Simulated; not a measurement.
# K2PtCl4, PBE: a self-consistent calculation at fixed positions

Program: an electronic-structure code (development build), plane waves with its own PAW datasets. The cell matches entry 1010083 of the Crystallography Open Database, at 1.044 times its volume per atom.

## Input

Lengths are in Å, energies in eV and positions fractional. Keys for the starting density, mixing and convergence are left out.

```yaml
crystal:
  lattice:
    - [7.091676, 0.0, 0.0]
    - [0.0, 7.091676, 0.0]
    - [0.0, 0.0, 4.190075]
  atoms:
    - { symbol: K, position: [0.0, 0.5, 0.5] }
    - { symbol: K, position: [0.5, 0.0, 0.5] }
    - { symbol: Pt, position: [0.0, 0.0, 0.0] }
    - { symbol: Cl, position: [0.235, 0.235, 0.0] }
    - { symbol: Cl, position: [0.765, 0.235, 0.0] }
    - { symbol: Cl, position: [0.765, 0.765, 0.0] }
    - { symbol: Cl, position: [0.235, 0.765, 0.0] }
kpoints:
  mp_grid: { grid: [3, 3, 4], shift: [0.0, 0.0, 0.0] }
magnetization:
  spin_polarized: false
scf:
  occupations: { method: gaussian, width: 0.0386 }
  lower_state_search: "off"
hamiltonian:
  pseudopotentials: { kind: paw }
  xc: pbe
basis:
  ecutwfc: 420
```

## Result

- Free energy: -19926.0414 eV per cell, -2846.5773 eV per atom (its zero depends on the PAW datasets)
- Energy extrapolated to zero smearing: -19926.0414 eV per cell
- Valence electrons: 64
- k-points at the start of the run: 9
- Spin: not polarised

Electrons near each atom are the smooth valence density's integral over a sphere (radii in Å: K 1.40, Pt 1.40, Cl 1.28). The spheres may overlap, only waves up to 11 Å⁻¹ are summed, and the values aren't ionic charges.

| Atom | Electrons |
|---|---|
| K 1 | 7.81 |
| K 2 | 7.81 |
| Pt 3 | 16.97 |
| Cl 4 | 6.25 |
| Cl 5 | 6.25 |
| Cl 6 | 6.25 |
| Cl 7 | 6.25 |

Long-wave Fourier components of the smooth valence density, as its integral over the cell times exp(-iG·r), in electrons:

| h k l | d, Å | Re | Im |
|---|---|---|---|
| 0 1 0 | 7.092 | 18.7 | 0.00 |
| 1 0 0 | 7.092 | 18.7 | 0.00 |
| 1 1 0 | 5.015 | 1.04 | 0.00 |
| 1 -1 0 | 5.015 | 1.04 | 0.00 |
| 0 0 1 | 4.190 | 20.6 | 0.00 |
| 0 1 1 | 3.607 | 14.0 | 0.00 |
| 0 1 -1 | 3.607 | 14.0 | 0.00 |
| 1 0 1 | 3.607 | 14.0 | 0.00 |
| 1 0 -1 | 3.607 | 14.0 | 0.00 |
| 0 2 0 | 3.546 | 6.98 | 0.00 |
| 2 0 0 | 3.546 | 6.98 | 0.00 |
| 1 1 1 | 3.215 | 22.2 | 0.00 |
| 1 1 -1 | 3.215 | 22.2 | 0.00 |
| 1 -1 1 | 3.215 | 22.2 | 0.00 |

This state isn't known to be the ground state.
